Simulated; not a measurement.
# Au2Sb4La2, a composed functional: a self-consistent calculation at fixed positions

Program: an electronic-structure code (development build), plane waves with its own PAW datasets. The cell is a slab in vacuum. It was generated, and needn't be a real material.

## Input

Lengths are in Å, energies in eV and positions fractional. Keys for the starting density, mixing and convergence are left out.

```yaml
crystal:
  lattice:
    - [4.422114, 0.0, 0.0]
    - [0.38636, 10.746464, 0.0]
    - [0.0, 0.0, 16.044806]
  atoms:
    - { symbol: Au, position: [0.218531, 0.983919, 0.213372] }
    - { symbol: Au, position: [0.724436, 0.98935, 0.073566] }
    - { symbol: Sb, position: [0.254593, 0.169051, 0.066455] }
    - { symbol: Sb, position: [0.710704, 0.819661, 0.210531] }
    - { symbol: La, position: [0.228793, 0.741611, 0.06806] }
    - { symbol: La, position: [0.717572, 0.229722, 0.21151] }
    - { symbol: Sb, position: [0.21575, 0.490256, 0.209229] }
    - { symbol: Sb, position: [0.744705, 0.499382, 0.068688] }
kpoints:
  mp_grid: { grid: [4, 2, 1], shift: [0.5, 0.0, 0.0] }
magnetization:
  spin_polarized: false
scf:
  occupations: { method: fermi_dirac }
  lower_state_search: "off"
hamiltonian:
  pseudopotentials: { kind: paw }
  xc: { exchange: r2scan, correlation: pbesol }
basis:
  ecutwfc: 500
```

## Result

- Free energy: -64938.9930 eV per cell, -8117.3741 eV per atom (its zero depends on the PAW datasets)
- Energy extrapolated to zero smearing: -64938.8973 eV per cell
- Valence electrons: 120
- k-points at the start of the run: 4
- Spin: not polarised

Electrons near each atom are the smooth valence density's integral over a sphere (radii in Å: Au 1.40, Sb 1.40, La 1.40). The spheres may overlap, only waves up to 11 Å⁻¹ are summed, and the values aren't ionic charges.

| Atom | Electrons |
|---|---|
| Au 1 | 17.80 |
| Au 2 | 17.81 |
| Sb 3 | 13.03 |
| Sb 4 | 13.07 |
| La 5 | 8.12 |
| La 6 | 8.11 |
| Sb 7 | 12.96 |
| Sb 8 | 12.98 |

Long-wave Fourier components of the smooth valence density, as the integral over the cell of the density times exp(-iG·r), in electrons:

| h k l | d, Å | Re | Im |
|---|---|---|---|
| 0 0 1 | 16.045 | 67.1 | -81.6 |
| 0 1 0 | 10.746 | 21.6 | 2.64 |
| 0 1 1 | 8.929 | 15.2 | -16.2 |
| 0 1 -1 | 8.929 | 7.57 | 14.7 |
| 0 0 2 | 8.022 | -13.2 | -67.4 |
| 0 1 2 | 6.429 | -3.07 | -17.9 |
| 0 1 -2 | 6.429 | -4.70 | 6.46 |
| 0 2 0 | 5.373 | 27.6 | 3.29 |
| 0 0 3 | 5.348 | -20.2 | -10.9 |
| 0 2 1 | 5.095 | 24.1 | -24.3 |
| 0 2 -1 | 5.095 | 7.44 | 13.7 |
| 0 1 3 | 4.788 | -9.80 | -5.40 |
| 0 1 -3 | 4.788 | 1.18 | -3.04 |
| 0 2 2 | 4.464 | -3.59 | -32.6 |

This state isn't known to be the ground state.
